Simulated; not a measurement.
# Cu2F4Cs2, PBE +U: a self-consistent calculation at fixed positions

Program: an electronic-structure code (development build), plane waves with its own PAW datasets. The cell is a known structure type with other elements put in, at an estimated volume. It was generated, and needn't be a real material.

## Input

Lengths are in Å, energies in eV and positions fractional. Keys for the starting density, mixing and convergence are left out.

```yaml
crystal:
  lattice:
    - [4.98538834, 0.0, 0.0]
    - [2.49269367, -6.26823851, 0.0]
    - [0.0, 0.0, -5.66331775]
  atoms:
    - { symbol: Cu, position: [0.0, 0.0, 0.75], spin: 1.0 }
    - { symbol: Cu, position: [0.0, 0.0, 0.25], spin: -1.0 }
    - { symbol: F, position: [0.104, 0.792, 0.0], spin: 0.0 }
    - { symbol: F, position: [0.896, 0.208, 0.5], spin: 0.0 }
    - { symbol: F, position: [0.896, 0.208, 0.0], spin: 0.0 }
    - { symbol: F, position: [0.104, 0.792, 0.5], spin: 0.0 }
    - { symbol: Cs, position: [0.308, 0.384, 0.75], spin: 0.0 }
    - { symbol: Cs, position: [0.692, 0.616, 0.25], spin: 0.0 }
kpoints:
  mp_grid: { grid: [4, 3, 3], shift: [0.0, 0.0, 0.0] }
magnetization:
  spin_polarized: true
scf:
  occupations: { method: gaussian, width: 0.0509 }
hamiltonian:
  pseudopotentials: { kind: paw }
  xc: pbe
  hubbard:
    projectors: all-electron-ortho-atomic
    sites: [{ species: Cu, l: d, u_eff: 2.79 }]
    double_counting: amf
basis:
  ecutwfc: 420
```

## Result

- Free energy: -27826.8974 eV per cell, -3478.3622 eV per atom (its zero depends on the PAW datasets)
- Energy extrapolated to zero smearing: -27826.8959 eV per cell
- Valence electrons: 84
- k-points at the start of the run: 14
- Spin: collinear
- Total spin moment of the cell: about -0.1 μB

Electrons near each atom are the smooth valence density's integral over a sphere (radii in Å: Cu 1.40, F 0.96, Cs 1.40). The spheres may overlap, only waves up to 11 Å⁻¹ are summed, and the values aren't ionic charges. The spin moments are the program's own, from other spheres that don't overlap.

| Atom | Electrons | Spin moment, μB |
|---|---|---|
| Cu 1 | 19.13 | -0.02 |
| Cu 2 | 19.13 | -0.02 |
| F 3 | 6.74 | 0.00 |
| F 4 | 6.74 | 0.00 |
| F 5 | 6.74 | 0.00 |
| F 6 | 6.74 | 0.00 |
| Cs 7 | 6.69 | 0.00 |
| Cs 8 | 6.69 | 0.00 |

Long-wave Fourier components of the smooth valence density, as its integral over the cell times exp(-iG·r), in electrons:

| h k l | d, Å | Re | Im |
|---|---|---|---|
| 0 1 0 | 6.268 | 32.4 | 0.00 |
| 1 0 0 | 4.633 | 50.1 | 0.00 |
| 1 1 0 | 4.633 | 50.1 | 0.00 |
| 0 1 1 | 4.202 | 6.65 | 0.00 |
| 0 1 -1 | 4.202 | -6.65 | 0.00 |
| 1 0 1 | 3.586 | 7.67 | 0.00 |
| 1 0 -1 | 3.586 | -7.67 | 0.00 |
| 1 1 1 | 3.586 | -7.67 | 0.00 |
| 1 1 -1 | 3.586 | 7.67 | 0.00 |
| 1 2 0 | 3.203 | 27.2 | 0.00 |
| 1 -1 0 | 3.203 | 27.2 | 0.00 |
| 0 2 0 | 3.134 | 10.9 | 0.00 |
| 0 0 2 | 2.832 | -12.4 | 0.00 |
| 1 2 1 | 2.788 | 2.38 | 0.00 |

This state isn't known to be the ground state.
